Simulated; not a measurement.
# VOCl4, r2SCAN: a self-consistent calculation at fixed positions

Program: an electronic-structure code (development build), plane waves with its own PAW datasets. The cell is a known structure type with other elements put in, then strained and with its atoms displaced. It was generated, and needn't be a real material.

## Input

Lengths are in Å, energies in eV and positions fractional. Keys for the starting density, mixing and convergence are left out.

```yaml
crystal:
  lattice:
    - [-0.000473, 0.004751, 4.001313]
    - [4.279088, -4.260501, 1.995113]
    - [4.242328, 4.223268, -1.996116]
  atoms:
    - { symbol: V, position: [0.005026, 0.012269, 0.995745] }
    - { symbol: O, position: [0.56352, 0.9938, 0.998382] }
    - { symbol: Cl, position: [0.362499, 0.8008, 0.297183] }
    - { symbol: Cl, position: [0.135844, 0.666915, 0.820798] }
    - { symbol: Cl, position: [0.791977, 0.210354, 0.642532] }
    - { symbol: Cl, position: [0.021449, 0.307123, 0.184024] }
kpoints:
  mp_grid: { grid: [5, 3, 3], shift: [0.0, 0.0, 0.5] }
magnetization:
  spin_polarized: true
scf:
  occupations: { method: fermi_dirac }
hamiltonian:
  pseudopotentials: { kind: paw }
  xc: r2scan
basis:
  ecutwfc: 500
```

## Result

- Free energy: -7823.4728 eV per cell, -1303.9121 eV per atom (its zero depends on the PAW datasets)
- Energy extrapolated to zero smearing: -7823.4030 eV per cell
- Valence electrons: 47
- k-points at the start of the run: 23
- Spin: collinear
- Total spin moment of the cell: about 0.9 μB

Electrons near each atom are the smooth valence density's integral over a sphere (radii in Å: V 1.40, O 0.95, Cl 1.28). The spheres may overlap, only waves up to 11 Å⁻¹ are summed, and the values aren't ionic charges. The spin moments are the program's own, from other spheres that don't overlap.

| Atom | Electrons | Spin moment, μB |
|---|---|---|
| V 1 | 12.70 | -0.16 |
| O 2 | 5.54 | 0.15 |
| Cl 3 | 6.11 | 0.23 |
| Cl 4 | 6.06 | 0.30 |
| Cl 5 | 6.07 | 0.19 |
| Cl 6 | 6.19 | 0.06 |

Long-wave Fourier components of the smooth valence density, as its integral over the cell times exp(-iG·r), in electrons:

| h k l | d, Å | Re | Im |
|---|---|---|---|
| 0 1 0 | 6.040 | 15.1 | -1.20 |
| 0 0 1 | 5.988 | 16.2 | -0.69 |
| 0 1 1 | 4.261 | 12.2 | 0.17 |
| 0 1 -1 | 4.244 | 11.8 | 1.94 |
| 1 0 0 | 3.623 | 10.0 | -1.25 |
| 1 0 -1 | 3.622 | 11.6 | -3.95 |
| 1 1 0 | 3.622 | 10.4 | -2.69 |
| 1 1 -1 | 3.616 | 11.4 | -2.45 |
| 0 2 0 | 3.020 | 2.11 | -1.24 |
| 0 0 2 | 2.994 | 4.30 | -0.86 |
| 1 -1 -1 | 2.765 | 1.64 | 3.13 |
| 1 -1 0 | 2.763 | -5.13 | 7.10 |
| 1 2 0 | 2.762 | 2.19 | -0.60 |
| 1 2 -1 | 2.757 | -5.27 | 5.12 |

This state isn't known to be the ground state.
